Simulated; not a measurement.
# Ru2W2, PBE: a self-consistent calculation at fixed positions

Program: an electronic-structure code (development build), plane waves with its own PAW datasets. The cell is a known structure type with other elements put in, at an estimated volume. It was generated, and needn't be a real material.

## Input

Lengths are in Å, energies in eV and positions fractional. Keys for the starting density, mixing and convergence are left out.

```yaml
crystal:
  lattice:
    - [4.015646, 0.0, 0.0]
    - [0.0, 4.015646, 0.0]
    - [0.0, 0.0, 3.771835]
  atoms:
    - { symbol: Ru, position: [0.0, 0.0, 0.0] }
    - { symbol: W, position: [0.0, 0.5, 0.5] }
    - { symbol: W, position: [0.5, 0.0, 0.5] }
    - { symbol: Ru, position: [0.5, 0.5, 0.0] }
kpoints:
  mp_grid: { grid: [5, 5, 5], shift: [0.0, 0.0, 0.5] }
magnetization:
  spin_polarized: false
scf:
  occupations: { method: gaussian, width: 0.015 }
  lower_state_search: "off"
hamiltonian:
  pseudopotentials: { kind: paw }
  xc: pbe
basis:
  ecutwfc: 420
```

## Result

- Free energy: -32526.7232 eV per cell, -8131.6808 eV per atom (its zero depends on the PAW datasets)
- Energy extrapolated to zero smearing: -32526.7227 eV per cell
- Valence electrons: 60
- k-points at the start of the run: 18
- Spin: not polarised

Electrons near each atom are the smooth valence density's integral over a sphere (radii in Å: Ru 1.40, W 1.40). The spheres may overlap, only waves up to 11 Å⁻¹ are summed, and the values aren't ionic charges.

| Atom | Electrons |
|---|---|
| Ru 1 | 15.40 |
| W 2 | 12.53 |
| W 3 | 12.53 |
| Ru 4 | 15.40 |

Long-wave Fourier components of the smooth valence density, as its integral over the cell times exp(-iG·r), in electrons:

| h k l | d, Å | Re | Im |
|---|---|---|---|
| 0 0 1 | 3.772 | 4.77 | 0.00 |
| 1 1 0 | 2.840 | 4.67 | 0.00 |
| 1 -1 0 | 2.840 | 4.67 | 0.00 |
| 1 1 1 | 2.268 | 23.7 | 0.00 |
| 1 1 -1 | 2.268 | 23.7 | 0.00 |
| 1 -1 1 | 2.268 | 23.7 | 0.00 |
| 1 -1 -1 | 2.268 | 23.7 | 0.00 |
| 0 2 0 | 2.008 | 19.2 | 0.00 |
| 2 0 0 | 2.008 | 19.2 | 0.00 |
| 0 0 2 | 1.886 | 17.1 | 0.00 |
| 0 2 1 | 1.772 | 3.26 | 0.00 |
| 0 2 -1 | 1.772 | 3.26 | 0.00 |
| 2 0 1 | 1.772 | 3.26 | 0.00 |
| 2 0 -1 | 1.772 | 3.26 | 0.00 |

This state isn't known to be the ground state.
